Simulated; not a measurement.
# O6Sr2CuTe, PBE: a self-consistent calculation at fixed positions

Program: an electronic-structure code (development build), plane waves with its own PAW datasets. The cell matches entry 1521260 of the Crystallography Open Database, at 1.000 times its volume per atom.

## Input

Lengths are in Å, energies in eV and positions fractional. Keys for the starting density, mixing and convergence are left out.

```yaml
crystal:
  lattice:
    - [0.0, 5.431707, 0.0]
    - [5.431707, 0.0, 0.0]
    - [2.715854, 2.715854, -4.233907]
  atoms:
    - { symbol: O, position: [0.206, 0.297, 0.0] }
    - { symbol: O, position: [0.297, 0.794, 0.0] }
    - { symbol: O, position: [0.794, 0.703, 1.0] }
    - { symbol: O, position: [0.703, 0.206, 0.0] }
    - { symbol: O, position: [0.28, 0.28, 0.44] }
    - { symbol: O, position: [0.72, 0.72, 0.56] }
    - { symbol: Sr, position: [0.75, 0.25, 0.5] }
    - { symbol: Sr, position: [0.25, 0.75, 0.5] }
    - { symbol: Cu, position: [0.0, 0.0, 0.0] }
    - { symbol: Te, position: [0.5, 0.5, 0.0] }
kpoints:
  mp_grid: { grid: [4, 4, 4], shift: [0.0, 0.0, 0.5] }
magnetization:
  spin_polarized: false
scf:
  occupations: { method: fermi_dirac }
  lower_state_search: "off"
hamiltonian:
  pseudopotentials: { kind: paw }
  xc: pbe
basis:
  ecutwfc: 420
```

## Result

- Free energy: -24100.6854 eV per cell, -2410.0685 eV per atom (its zero depends on the PAW datasets)
- Energy extrapolated to zero smearing: -24100.6326 eV per cell
- Valence electrons: 91
- k-points at the start of the run: 12
- Spin: not polarised

Electrons near each atom are the smooth valence density's integral over a sphere (radii in Å: O 0.95, Sr 1.40, Cu 1.40, Te 1.40). The spheres may overlap, only waves up to 11 Å⁻¹ are summed, and the values aren't ionic charges.

| Atom | Electrons |
|---|---|
| O 1 | 5.75 |
| O 2 | 5.75 |
| O 3 | 5.75 |
| O 4 | 5.75 |
| O 5 | 5.77 |
| O 6 | 5.77 |
| Sr 7 | 8.03 |
| Sr 8 | 8.03 |
| Cu 9 | 18.93 |
| Te 10 | 15.56 |

Long-wave Fourier components of the smooth valence density, as its integral over the cell times exp(-iG·r), in electrons:

| h k l | d, Å | Re | Im |
|---|---|---|---|
| 0 1 1 | 4.572 | 2.36 | 0.00 |
| 1 0 1 | 4.572 | 2.36 | 0.00 |
| 0 1 0 | 4.572 | 2.36 | 0.00 |
| 1 0 0 | 4.572 | 2.36 | 0.00 |
| 0 0 1 | 4.234 | 26.2 | 0.00 |
| 1 1 1 | 3.841 | 23.3 | 0.00 |
| 1 -1 0 | 3.841 | 23.3 | 0.00 |
| 1 1 0 | 2.845 | 21.9 | 0.00 |
| 1 1 2 | 2.845 | 21.9 | 0.00 |
| 1 -1 1 | 2.845 | 21.9 | 0.00 |
| 1 -1 -1 | 2.845 | 21.9 | 0.00 |
| 0 2 1 | 2.716 | 24.7 | 0.00 |
| 2 0 1 | 2.716 | 24.7 | 0.00 |
| 0 1 2 | 2.505 | 9.51 | 0.00 |

This state isn't known to be the ground state.
